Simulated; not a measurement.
# CrAu2Ga2, a composed functional: a self-consistent calculation at fixed positions

Program: an electronic-structure code (development build), plane waves with its own PAW datasets. The cell is a known structure type with other elements put in, then strained and with its atoms displaced. It was generated, and needn't be a real material.

## Input

Lengths are in Å, energies in eV and positions fractional. Keys for the starting density, mixing and convergence are left out.

```yaml
crystal:
  lattice:
    - [-0.004545, 4.070901, -0.08422]
    - [4.042901, -0.004545, 0.140545]
    - [1.845638, 2.13717, -5.00828]
  atoms:
    - { symbol: Cr, position: [0.959535, 0.949051, 0.014635] }
    - { symbol: Au, position: [0.788916, 0.263286, 0.487217] }
    - { symbol: Au, position: [0.189014, 0.734972, 0.507578] }
    - { symbol: Ga, position: [0.361727, 0.384284, 0.219933] }
    - { symbol: Ga, position: [0.6332, 0.646468, 0.71949] }
kpoints:
  mp_grid: { grid: [5, 5, 4], shift: [0.5, 0.0, 0.0] }
magnetization:
  spin_polarized: false
scf:
  occupations: { method: fermi_dirac }
  lower_state_search: "off"
hamiltonian:
  pseudopotentials: { kind: paw }
  xc: { exchange: r2scan, correlation: pbesol }
basis:
  ecutwfc: 500
```

## Result

- Free energy: -37326.2988 eV per cell, -7465.2598 eV per atom (its zero depends on the PAW datasets)
- Energy extrapolated to zero smearing: -37326.2560 eV per cell
- Valence electrons: 78
- k-points at the start of the run: 51
- Spin: not polarised

Electrons near each atom are the smooth valence density's integral over a sphere (radii in Å: Cr 1.40, Au 1.40, Ga 1.40). The spheres may overlap, only waves up to 11 Å⁻¹ are summed, and the values aren't ionic charges.

| Atom | Electrons |
|---|---|
| Cr 1 | 12.78 |
| Au 2 | 18.43 |
| Au 3 | 18.50 |
| Ga 4 | 12.67 |
| Ga 5 | 13.20 |

Long-wave Fourier components of the smooth valence density, as its integral over the cell times exp(-iG·r), in electrons:

| h k l | d, Å | Re | Im |
|---|---|---|---|
| 0 0 1 | 5.024 | -19.7 | -1.61 |
| 0 1 0 | 3.838 | -6.16 | 4.74 |
| 1 0 1 | 3.826 | -11.4 | -1.99 |
| 1 0 0 | 3.718 | 5.41 | 3.05 |
| 0 1 1 | 3.659 | -3.76 | 1.03 |
| 1 -1 0 | 2.865 | 4.72 | -0.02 |
| 1 1 1 | 2.865 | 4.38 | 4.22 |
| 0 1 -1 | 2.670 | 23.1 | -0.08 |
| 1 0 2 | 2.640 | 22.6 | 5.28 |
| 1 -1 1 | 2.577 | 28.6 | 0.40 |
| 1 0 -1 | 2.535 | 12.6 | 0.27 |
| 0 0 2 | 2.512 | 12.2 | -7.00 |
| 1 1 0 | 2.510 | 23.0 | 5.95 |
| 0 1 2 | 2.494 | 19.4 | 4.24 |

This state isn't known to be the ground state.
